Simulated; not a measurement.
# Co4Ga4Er4, PBE: a self-consistent calculation at fixed positions

Program: an electronic-structure code (development build), plane waves with its own PAW datasets. The cell is strained, with displaced atoms. It was generated, and needn't be a real material.

## Input

Lengths are in Å, energies in eV and positions fractional. Keys for the starting density, mixing and convergence are left out.

```yaml
crystal:
  lattice:
    - [6.843451, -0.008849, 0.096635]
    - [-0.00552, 4.333456, -0.108362]
    - [0.096732, -0.173877, 6.749183]
  atoms:
    - { symbol: Co, position: [0.79931, 0.203997, 0.589183] }
    - { symbol: Co, position: [0.701669, 0.767964, 0.111972] }
    - { symbol: Co, position: [0.329514, 0.223245, 0.903988] }
    - { symbol: Co, position: [0.186858, 0.728761, 0.384857] }
    - { symbol: Ga, position: [0.144483, 0.225692, 0.582575] }
    - { symbol: Ga, position: [0.309797, 0.765685, 0.090349] }
    - { symbol: Ga, position: [0.691979, 0.282604, 0.912298] }
    - { symbol: Ga, position: [0.831277, 0.765957, 0.429091] }
    - { symbol: Er, position: [0.011308, 0.285717, 0.186846] }
    - { symbol: Er, position: [0.507492, 0.752815, 0.688678] }
    - { symbol: Er, position: [0.506044, 0.226987, 0.323553] }
    - { symbol: Er, position: [0.982343, 0.73089, 0.814656] }
kpoints:
  mp_grid: { grid: [3, 4, 3], shift: [0.0, 0.0, 0.5] }
magnetization:
  spin_polarized: false
scf:
  occupations: { method: fermi_dirac }
  lower_state_search: "off"
hamiltonian:
  pseudopotentials: { kind: paw }
  xc: pbe
basis:
  ecutwfc: 420
```

## Result

- Free energy: -83984.0493 eV per cell, -6998.6708 eV per atom (its zero depends on the PAW datasets)
- Energy extrapolated to zero smearing: -83982.9302 eV per cell
- Valence electrons: 208
- k-points at the start of the run: 19
- Spin: not polarised

Electrons near each atom are the smooth valence density's integral over a sphere (radii in Å: Co 1.39, Ga 1.40, Er 1.40). The spheres may overlap, only waves up to 11 Å⁻¹ are summed, and the values aren't ionic charges.

| Atom | Electrons |
|---|---|
| Co 1 | 17.09 |
| Co 2 | 16.75 |
| Co 3 | 16.74 |
| Co 4 | 16.96 |
| Ga 5 | 12.33 |
| Ga 6 | 12.52 |
| Ga 7 | 12.44 |
| Ga 8 | 12.62 |
| Er 9 | 20.21 |
| Er 10 | 20.14 |
| Er 11 | 20.16 |
| Er 12 | 20.16 |

Long-wave Fourier components of the smooth valence density, as its integral over the cell times exp(-iG·r), in electrons:

| h k l | d, Å | Re | Im |
|---|---|---|---|
| 1 0 0 | 6.841 | 3.05 | 5.27 |
| 0 0 1 | 6.741 | -1.86 | -2.19 |
| 1 0 1 | 4.871 | -11.8 | -5.17 |
| 1 0 -1 | 4.735 | -0.28 | -0.89 |
| 0 1 0 | 4.329 | 4.75 | 1.33 |
| 0 1 -1 | 3.730 | 1.33 | -0.91 |
| 1 -1 0 | 3.661 | -6.57 | -0.46 |
| 1 1 0 | 3.656 | -8.45 | 4.27 |
| 0 1 1 | 3.562 | -11.6 | 3.24 |
| 2 0 0 | 3.421 | 1.55 | -0.53 |
| 0 0 2 | 3.370 | -8.62 | 1.37 |
| 1 -1 1 | 3.298 | 9.30 | -1.72 |
| 1 1 -1 | 3.252 | -17.7 | -7.97 |
| 1 1 1 | 3.177 | -10.1 | -2.56 |

This state isn't known to be the ground state.
